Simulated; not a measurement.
# Cr2F6Tl2, r2SCAN +U: a self-consistent calculation at fixed positions

Program: an electronic-structure code (development build), plane waves with its own PAW datasets. The cell is a known structure type with other elements put in, at an estimated volume. It was generated, and needn't be a real material.

## Input

Lengths are in Å, energies in eV and positions fractional. Keys for the starting density, mixing and convergence are left out.

```yaml
crystal:
  lattice:
    - [0.0, 4.33835105, 4.33835105]
    - [4.33835105, 0.0, 4.33835105]
    - [4.33835105, 4.33835105, 0.0]
  atoms:
    - { symbol: Cr, position: [0.0, 0.0, 0.0], spin: 4.0 }
    - { symbol: Cr, position: [0.5, 0.5, 0.5], spin: 4.0 }
    - { symbol: F, position: [0.75, 0.25, 0.25] }
    - { symbol: F, position: [0.25, 0.75, 0.75] }
    - { symbol: F, position: [0.25, 0.75, 0.25] }
    - { symbol: F, position: [0.75, 0.25, 0.75] }
    - { symbol: F, position: [0.25, 0.25, 0.75] }
    - { symbol: F, position: [0.75, 0.75, 0.25] }
    - { symbol: Tl, position: [0.25, 0.25, 0.25] }
    - { symbol: Tl, position: [0.75, 0.75, 0.75] }
kpoints:
  mp_grid: { grid: [4, 4, 4], shift: [0.0, 0.0, 0.0] }
magnetization:
  spin_polarized: true
scf:
  occupations: { method: gaussian, width: 0.0105 }
hamiltonian:
  pseudopotentials: { kind: paw }
  xc: r2scan
  hubbard:
    projectors: all-electron-ortho-atomic
    sites: [{ species: Cr, l: d, u_eff: 5.86 }]
basis:
  ecutwfc: 500
```

## Result

- Free energy: -34544.7154 eV per cell, -3454.4715 eV per atom (its zero depends on the PAW datasets)
- Energy extrapolated to zero smearing: -34544.7154 eV per cell
- Valence electrons: 96
- k-points at the start of the run: 36 (the crystal's symmetry wasn't imposed)
- Spin: collinear
- Total spin moment of the cell: about 8.0 μB

Electrons near each atom are the smooth valence density's integral over a sphere (radii in Å: Cr 1.40, F 0.96, Tl 1.40). The spheres may overlap, only waves up to 11 Å⁻¹ are summed, and the values aren't ionic charges. The spin moments are the program's own, from other spheres that don't overlap.

| Atom | Electrons | Spin moment, μB |
|---|---|---|
| Cr 1 | 12.85 | 3.35 |
| Cr 2 | 12.85 | 3.35 |
| F 3 | 6.73 | 0.02 |
| F 4 | 6.73 | 0.02 |
| F 5 | 6.73 | 0.01 |
| F 6 | 6.73 | 0.01 |
| F 7 | 6.73 | 0.01 |
| F 8 | 6.73 | 0.01 |
| Tl 9 | 11.09 | 0.00 |
| Tl 10 | 11.09 | 0.00 |

Long-wave Fourier components of the smooth valence density, as its integral over the cell times exp(-iG·r), in electrons:

| h k l | d, Å | Re | Im |
|---|---|---|---|
| 0 1 1 | 4.338 | 16.2 | 0.00 |
| 1 0 1 | 4.338 | 16.3 | 0.00 |
| 1 1 0 | 4.338 | 16.3 | 0.00 |
| 0 1 -1 | 3.068 | 21.9 | 0.00 |
| 1 0 -1 | 3.068 | 21.8 | 0.00 |
| 1 1 2 | 3.068 | 21.8 | 0.00 |
| 1 -1 0 | 3.068 | 21.8 | 0.00 |
| 1 2 1 | 3.068 | 21.8 | 0.00 |
| 2 1 1 | 3.068 | 21.9 | 0.00 |
| 1 0 2 | 2.616 | -0.12 | 0.00 |
| 1 -1 1 | 2.616 | -0.12 | 0.00 |
| 2 0 1 | 2.616 | -0.12 | 0.00 |
| 1 1 -1 | 2.616 | 0.12 | 0.00 |
| 1 2 0 | 2.616 | 0.12 | 0.00 |

This state isn't known to be the ground state.
